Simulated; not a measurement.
# PtSnIr, a composed functional: a self-consistent calculation at fixed positions

Program: an electronic-structure code (development build), plane waves with its own PAW datasets. The cell is a known structure type with other elements put in, then strained and with its atoms displaced. It was generated, and needn't be a real material.

## Input

Lengths are in Å, energies in eV and positions fractional. Keys for the starting density, mixing and convergence are left out.

```yaml
crystal:
  lattice:
    - [0.019369, 3.109978, 3.082906]
    - [3.074763, 0.019723, 3.082552]
    - [3.081233, 3.116094, 0.013253]
  atoms:
    - { symbol: Pt, position: [0.875215, 0.02861, 0.080072], spin: 0.0 }
    - { symbol: Sn, position: [0.224163, 0.213956, 0.304004], spin: 0.0 }
    - { symbol: Ir, position: [0.489566, 0.514656, 0.502282], spin: 1.0 }
kpoints:
  mp_grid: { grid: [3, 3, 3], shift: [0, 0, 0] }
magnetization:
  spin_polarized: true
scf:
  occupations: { method: cold, width: 0.0142 }
hamiltonian:
  pseudopotentials: { kind: paw }
  xc: { preset: r2scan0, exx: 0.19 }
basis:
  ecutwfc: 500
```

## Result

The hybrid ran on the mesh above. Its free energy and density were then corrected to a 5×5×5 mesh, by adding the change that an r2SCAN run showed between the two meshes.

- Free energy: -30517.4939 eV per cell, -10172.4980 eV per atom (its zero depends on the PAW datasets)
- Valence electrons: 49
- k-points at the start of the run: 14
- Spin: collinear
- Total spin moment of the cell: about 0.0 μB

Electrons near each atom are the smooth valence density's integral over a sphere (radii in Å: Pt 1.40, Sn 1.40, Ir 1.40). The spheres may overlap, only waves up to 11 Å⁻¹ are summed, and the values aren't ionic charges. The spin moments are the program's own, from other spheres that don't overlap.

| Atom | Electrons | Spin moment, μB |
|---|---|---|
| Pt 1 | 17.15 | 0.07 |
| Sn 2 | 12.75 | 0.00 |
| Ir 3 | 16.00 | 0.19 |

Long-wave Fourier components of the smooth valence density, as its integral over the cell times exp(-iG·r), in electrons:

| h k l | d, Å | Re | Im |
|---|---|---|---|
| 1 1 1 | 3.579 | 0.42 | 11.0 |
| 0 0 1 | 3.559 | -3.69 | -14.6 |
| 1 0 0 | 3.550 | -1.23 | -0.98 |
| 0 1 0 | 3.549 | 2.84 | -10.1 |
| 1 0 1 | 3.103 | 12.8 | 5.17 |
| 1 1 0 | 3.076 | 11.7 | 2.88 |
| 0 1 1 | 3.068 | 10.5 | -7.19 |
| 1 1 2 | 2.191 | 19.2 | -4.97 |
| 2 1 1 | 2.189 | 17.0 | 7.14 |
| 0 1 -1 | 2.180 | 18.6 | 4.97 |
| 1 2 1 | 2.177 | 19.5 | 0.13 |
| 1 -1 0 | 2.173 | 16.4 | 6.68 |
| 1 0 -1 | 2.168 | 13.6 | 10.3 |
| 2 1 2 | 1.875 | -0.44 | -2.61 |

This state isn't known to be the ground state.
